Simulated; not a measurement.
# Sr2Br4O8, PBE: a self-consistent calculation at fixed positions

Program: an electronic-structure code (development build), plane waves with its own PAW datasets. The cell is a slab in vacuum. It was generated, and needn't be a real material.

## Input

Lengths are in Å, energies in eV and positions fractional. Keys for the starting density, mixing and convergence are left out.

```yaml
crystal:
  lattice:
    - [6.229934, 0.0, 0.0]
    - [-0.159476, -7.643255, 0.0]
    - [0.0, 0.0, 14.541681]
  atoms:
    - { symbol: Sr, position: [0.716674, 0.625753, 0.153718] }
    - { symbol: Sr, position: [0.24097, 0.834607, 0.343942] }
    - { symbol: Br, position: [0.751923, 0.104509, 0.280441] }
    - { symbol: Br, position: [0.745736, 0.182228, 0.031985] }
    - { symbol: Br, position: [0.280646, 0.347876, 0.227538] }
    - { symbol: Br, position: [0.24014, 0.89231, 0.089798] }
    - { symbol: O, position: [0.890631, 0.933125, 0.240999] }
    - { symbol: O, position: [0.911901, 0.358214, 0.060196] }
    - { symbol: O, position: [0.601598, 0.584598, 0.328345] }
    - { symbol: O, position: [0.578099, 0.037691, 0.374537] }
    - { symbol: O, position: [0.123556, 0.521072, 0.262899] }
    - { symbol: O, position: [0.116038, 0.758588, 0.046403] }
    - { symbol: O, position: [0.388764, 0.873865, 0.176259] }
    - { symbol: O, position: [0.417687, 0.420761, 0.13818] }
kpoints:
  mp_grid: { grid: [3, 3, 1], shift: [0.0, 0.0, 0.0] }
magnetization:
  spin_polarized: false
scf:
  occupations: { method: fermi_dirac }
  lower_state_search: "off"
hamiltonian:
  pseudopotentials: { kind: paw }
  xc: pbe
basis:
  ecutwfc: 420
```

## Result

- Free energy: -22743.2171 eV per cell, -1624.5155 eV per atom (its zero depends on the PAW datasets)
- Energy extrapolated to zero smearing: -22742.9907 eV per cell
- Valence electrons: 96
- k-points at the start of the run: 5
- Spin: not polarised

Electrons near each atom are the smooth valence density's integral over a sphere (radii in Å: Sr 1.40, Br 1.40, O 0.95). The spheres may overlap, only waves up to 11 Å⁻¹ are summed, and the values aren't ionic charges.

| Atom | Electrons |
|---|---|
| Sr 1 | 7.96 |
| Sr 2 | 7.91 |
| Br 3 | 6.91 |
| Br 4 | 6.45 |
| Br 5 | 7.19 |
| Br 6 | 9.08 |
| O 7 | 5.70 |
| O 8 | 5.60 |
| O 9 | 5.32 |
| O 10 | 5.56 |
| O 11 | 5.63 |
| O 12 | 6.05 |
| O 13 | 5.87 |
| O 14 | 5.75 |

Long-wave Fourier components of the smooth valence density, as its integral over the cell times exp(-iG·r), in electrons:

| h k l | d, Å | Re | Im |
|---|---|---|---|
| 0 0 1 | 14.542 | 22.6 | -68.9 |
| 0 1 0 | 7.643 | 2.15 | 10.0 |
| 0 0 2 | 7.271 | -19.3 | -13.5 |
| 0 1 1 | 6.766 | 3.67 | -2.07 |
| 0 1 -1 | 6.766 | -15.6 | -1.68 |
| 1 0 0 | 6.229 | -3.56 | -1.00 |
| 1 0 1 | 5.726 | 5.64 | 5.73 |
| 1 0 -1 | 5.726 | 10.6 | -5.63 |
| 0 1 2 | 5.268 | 1.91 | 3.90 |
| 0 1 -2 | 5.268 | 2.64 | -15.5 |
| 1 -1 0 | 4.878 | -13.0 | 0.00 |
| 0 0 3 | 4.847 | 9.80 | -5.69 |
| 1 1 0 | 4.780 | 12.0 | 2.28 |
| 1 0 2 | 4.730 | 3.04 | -1.23 |

This state isn't known to be the ground state.
